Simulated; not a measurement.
# Ni4C4O12Ca2Al4Ge4, r2SCAN: a self-consistent calculation at fixed positions

Program: an electronic-structure code (development build), plane waves with its own PAW datasets. The cell is a stack of two films. It was generated, and needn't be a real material.

## Input

Lengths are in Å, energies in eV and positions fractional. Keys for the starting density, mixing and convergence are left out.

```yaml
crystal:
  lattice:
    - [4.439165, -0.000397, 0.001445]
    - [-2.219237, -3.835092, -0.003779]
    - [0.008001, 0.019549, 24.514448]
  atoms:
    - { symbol: Ni, position: [0.460966, 0.36964, 0.138556] }
    - { symbol: Ni, position: [0.115066, 0.701652, 0.362677] }
    - { symbol: Ni, position: [0.135869, 0.72134, 0.027919] }
    - { symbol: Ni, position: [0.772981, 0.019879, 0.248557] }
    - { symbol: C, position: [0.77648, 0.025093, 0.079921] }
    - { symbol: C, position: [0.444136, 0.351483, 0.30412] }
    - { symbol: C, position: [0.128222, 0.708818, 0.193847] }
    - { symbol: C, position: [0.776581, 0.033081, 0.417846] }
    - { symbol: O, position: [0.816315, 0.76832, 0.085231] }
    - { symbol: O, position: [0.476968, 0.088759, 0.307882] }
    - { symbol: O, position: [0.492247, 0.022445, 0.080507] }
    - { symbol: O, position: [0.176344, 0.36294, 0.302956] }
    - { symbol: O, position: [0.066343, 0.314875, 0.080493] }
    - { symbol: O, position: [0.746984, 0.650665, 0.303825] }
    - { symbol: O, position: [0.11578, 0.972941, 0.193221] }
    - { symbol: O, position: [0.833382, 0.322194, 0.417105] }
    - { symbol: O, position: [0.401204, 0.719669, 0.190024] }
    - { symbol: O, position: [0.07205, 0.059501, 0.415432] }
    - { symbol: O, position: [0.856399, 0.420426, 0.196728] }
    - { symbol: O, position: [0.511258, 0.736972, 0.418099] }
    - { symbol: Ca, position: [0.427479, 0.684401, 0.590078] }
    - { symbol: Ca, position: [0.449452, 0.693377, 0.854227] }
    - { symbol: Al, position: [0.125073, 0.031855, 0.490971] }
    - { symbol: Al, position: [0.117981, 0.015501, 0.761996] }
    - { symbol: Al, position: [0.792351, 0.393845, 0.689119] }
    - { symbol: Al, position: [0.780664, 0.362157, 0.953929] }
    - { symbol: Ge, position: [0.099618, 0.027781, 0.658264] }
    - { symbol: Ge, position: [0.096656, 0.007101, 0.92585] }
    - { symbol: Ge, position: [0.747064, 0.352021, 0.519808] }
    - { symbol: Ge, position: [0.757701, 0.372408, 0.786073] }
kpoints:
  mp_grid: { grid: [5, 5, 1], shift: [0.0, 0.0, 0.0] }
magnetization:
  spin_polarized: false
scf:
  occupations: { method: fermi_dirac }
  lower_state_search: "off"
hamiltonian:
  pseudopotentials: { kind: paw }
  xc: r2scan
basis:
  ecutwfc: 500
```

## Result

- Free energy: -54216.5663 eV per cell, -1807.2189 eV per atom (its zero depends on the PAW datasets)
- Energy extrapolated to zero smearing: -54216.2319 eV per cell
- Valence electrons: 248
- k-points at the start of the run: 13
- Spin: not polarised

Electrons near each atom are the smooth valence density's integral over a sphere (radii in Å: Ni 1.38, C 1.06, O 0.95, Ca 1.40, Al 1.40, Ge 1.40). The spheres may overlap, only waves up to 11 Å⁻¹ are summed, and the values aren't ionic charges.

| Atom | Electrons |
|---|---|
| Ni 1 | 17.30 |
| Ni 2 | 17.40 |
| Ni 3 | 17.54 |
| Ni 4 | 17.48 |
| C 5 | 6.28 |
| C 6 | 6.25 |
| C 7 | 6.95 |
| C 8 | 6.79 |
| O 9 | 6.04 |
| O 10 | 6.04 |
| O 11 | 6.04 |
| O 12 | 6.08 |
| O 13 | 5.98 |
| O 14 | 5.92 |
| O 15 | 6.12 |
| O 16 | 6.18 |
| O 17 | 6.15 |
| O 18 | 6.11 |
| O 19 | 6.06 |
| O 20 | 5.99 |
| Ca 21 | 8.46 |
| Ca 22 | 8.45 |
| Al 23 | 2.25 |
| Al 24 | 2.04 |
| Al 25 | 2.04 |
| Al 26 | 1.97 |
| Ge 27 | 13.11 |
| Ge 28 | 12.96 |
| Ge 29 | 12.97 |
| Ge 30 | 13.22 |

Long-wave Fourier components of the smooth valence density, as its integral over the cell times exp(-iG·r), in electrons:

| h k l | d, Å | Re | Im |
|---|---|---|---|
| 0 0 1 | 24.514 | 8.89 | -58.5 |
| 0 0 2 | 12.257 | -12.2 | -4.53 |
| 0 0 3 | 8.171 | 2.84 | -10.1 |
| 0 0 4 | 6.129 | -15.6 | -11.1 |
| 0 0 5 | 4.903 | 5.72 | -5.97 |
| 0 0 6 | 4.086 | -6.44 | -5.91 |
| 1 0 0 | 3.842 | 20.5 | -0.48 |
| 1 -1 0 | 3.842 | -11.4 | -15.2 |
| 0 1 0 | 3.835 | 6.51 | 6.49 |
| 1 -1 1 | 3.796 | 18.0 | -2.22 |
| 1 0 -1 | 3.796 | -0.94 | -18.2 |
| 1 0 1 | 3.796 | 1.78 | -14.5 |
| 1 -1 -1 | 3.795 | -1.20 | -14.3 |
| 0 1 -1 | 3.790 | -2.35 | 10.1 |

This state isn't known to be the ground state.
